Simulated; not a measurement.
# RbHgI3, r2SCAN: a self-consistent calculation at fixed positions

Program: an electronic-structure code (development build), plane waves with its own PAW datasets. The cell is a known structure type with other elements put in, at an estimated volume, with no exact symmetry. It was generated, and needn't be a real material.

## Input

Lengths are in Å, energies in eV and positions fractional. Keys for the starting density, mixing and convergence are left out.

```yaml
crystal:
  lattice:
    - [5.40828598, 0.01024115, -0.04559758]
    - [0.01024115, 5.51566937, 0.04054737]
    - [-0.04559758, 0.04054737, 5.59636077]
  atoms:
    - { symbol: Rb, position: [0.999418, 0.998353, 0.940253] }
    - { symbol: Hg, position: [0.511502, 0.548085, 0.467944] }
    - { symbol: I, position: [0.970377, 0.480926, 0.520169] }
    - { symbol: I, position: [0.533884, 0.959264, 0.478882] }
    - { symbol: I, position: [0.463631, 0.485178, 0.995063] }
kpoints:
  mp_grid: { grid: [4, 3, 3], shift: [0.0, 0.5, 0.0] }
magnetization:
  spin_polarized: false
scf:
  occupations: { method: fermi_dirac }
  lower_state_search: "off"
hamiltonian:
  pseudopotentials: { kind: paw }
  xc: r2scan
basis:
  ecutwfc: 500
```

## Result

- Free energy: -39690.9209 eV per cell, -7938.1842 eV per atom (its zero depends on the PAW datasets)
- Energy extrapolated to zero smearing: -39690.9112 eV per cell
- Valence electrons: 80
- k-points at the start of the run: 19
- Spin: not polarised

Electrons near each atom are the smooth valence density's integral over a sphere (radii in Å: Rb 1.40, Hg 1.40, I 1.40). The spheres may overlap, only waves up to 11 Å⁻¹ are summed, and the values aren't ionic charges.

| Atom | Electrons |
|---|---|
| Rb 1 | 7.45 |
| Hg 2 | 19.06 |
| I 3 | 15.27 |
| I 4 | 15.44 |
| I 5 | 15.22 |

Long-wave Fourier components of the smooth valence density, as its integral over the cell times exp(-iG·r), in electrons:

| h k l | d, Å | Re | Im |
|---|---|---|---|
| 0 0 1 | 5.595 | -24.5 | -0.54 |
| 0 1 0 | 5.515 | -24.1 | 5.71 |
| 1 0 0 | 5.408 | -24.0 | 3.65 |
| 0 1 1 | 3.957 | 8.53 | -5.74 |
| 1 0 -1 | 3.921 | 7.16 | -16.4 |
| 0 1 -1 | 3.899 | 5.48 | -8.42 |
| 1 1 0 | 3.869 | 6.83 | -5.70 |
| 1 0 1 | 3.857 | 7.74 | -0.92 |
| 1 -1 0 | 3.854 | 8.74 | 9.68 |
| 1 -1 -1 | 3.207 | 21.0 | -4.96 |
| 1 1 -1 | 3.185 | 23.7 | 12.1 |
| 1 1 1 | 3.180 | 22.2 | 11.4 |
| 1 -1 1 | 3.142 | 23.2 | -6.21 |
| 0 0 2 | 2.798 | 41.4 | 7.90 |

This state isn't known to be the ground state.
